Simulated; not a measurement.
# DyAg2In, PBE: a self-consistent calculation at fixed positions

Program: an electronic-structure code (development build), plane waves with its own PAW datasets. The cell is strained, with displaced atoms. It was generated, and needn't be a real material.

## Input

Lengths are in Å, energies in eV and positions fractional. Keys for the starting density, mixing and convergence are left out.

```yaml
crystal:
  lattice:
    - [-0.087326, 3.564075, 3.634066]
    - [3.356788, 0.045761, 3.500979]
    - [3.502369, 3.576569, -0.09982]
  atoms:
    - { symbol: Dy, position: [0.968763, 0.037631, 0.000774] }
    - { symbol: Ag, position: [0.246213, 0.249359, 0.253313] }
    - { symbol: Ag, position: [0.758588, 0.730793, 0.74537] }
    - { symbol: In, position: [0.493882, 0.508436, 0.496424] }
kpoints:
  mp_grid: { grid: [4, 5, 4], shift: [0.5, 0.5, 0.0] }
magnetization:
  spin_polarized: false
scf:
  occupations: { method: fermi_dirac }
  lower_state_search: "off"
hamiltonian:
  pseudopotentials: { kind: paw }
  xc: pbe
basis:
  ecutwfc: 420
```

## Result

- Free energy: -31381.9734 eV per cell, -7845.4934 eV per atom (its zero depends on the PAW datasets)
- Energy extrapolated to zero smearing: -31381.5550 eV per cell
- Valence electrons: 71
- k-points at the start of the run: 40
- Spin: not polarised

Electrons near each atom are the smooth valence density's integral over a sphere (radii in Å: Dy 1.40, Ag 1.40, In 1.40). The spheres may overlap, only waves up to 11 Å⁻¹ are summed, and the values aren't ionic charges.

| Atom | Electrons |
|---|---|
| Dy 1 | 17.91 |
| Ag 2 | 18.08 |
| Ag 3 | 18.10 |
| In 4 | 11.43 |

Long-wave Fourier components of the smooth valence density, as its integral over the cell times exp(-iG·r), in electrons:

| h k l | d, Å | Re | Im |
|---|---|---|---|
| 0 0 1 | 4.192 | 4.98 | -0.30 |
| 1 0 0 | 4.170 | 6.63 | 2.61 |
| 1 1 1 | 4.037 | 6.98 | -0.69 |
| 0 1 0 | 3.967 | 3.49 | -3.13 |
| 1 1 0 | 3.611 | -5.41 | -2.05 |
| 1 0 1 | 3.547 | -5.69 | 3.53 |
| 0 1 1 | 3.467 | -5.65 | -5.44 |
| 1 0 -1 | 2.588 | 39.8 | 1.93 |
| 2 1 1 | 2.543 | 39.3 | 2.77 |
| 0 1 -1 | 2.518 | 38.7 | -1.73 |
| 1 1 2 | 2.501 | 38.8 | 0.84 |
| 1 -1 0 | 2.459 | 37.0 | 3.44 |
| 1 2 1 | 2.423 | 37.0 | -0.86 |
| 2 1 0 | 2.210 | 3.90 | 1.38 |

This state isn't known to be the ground state.
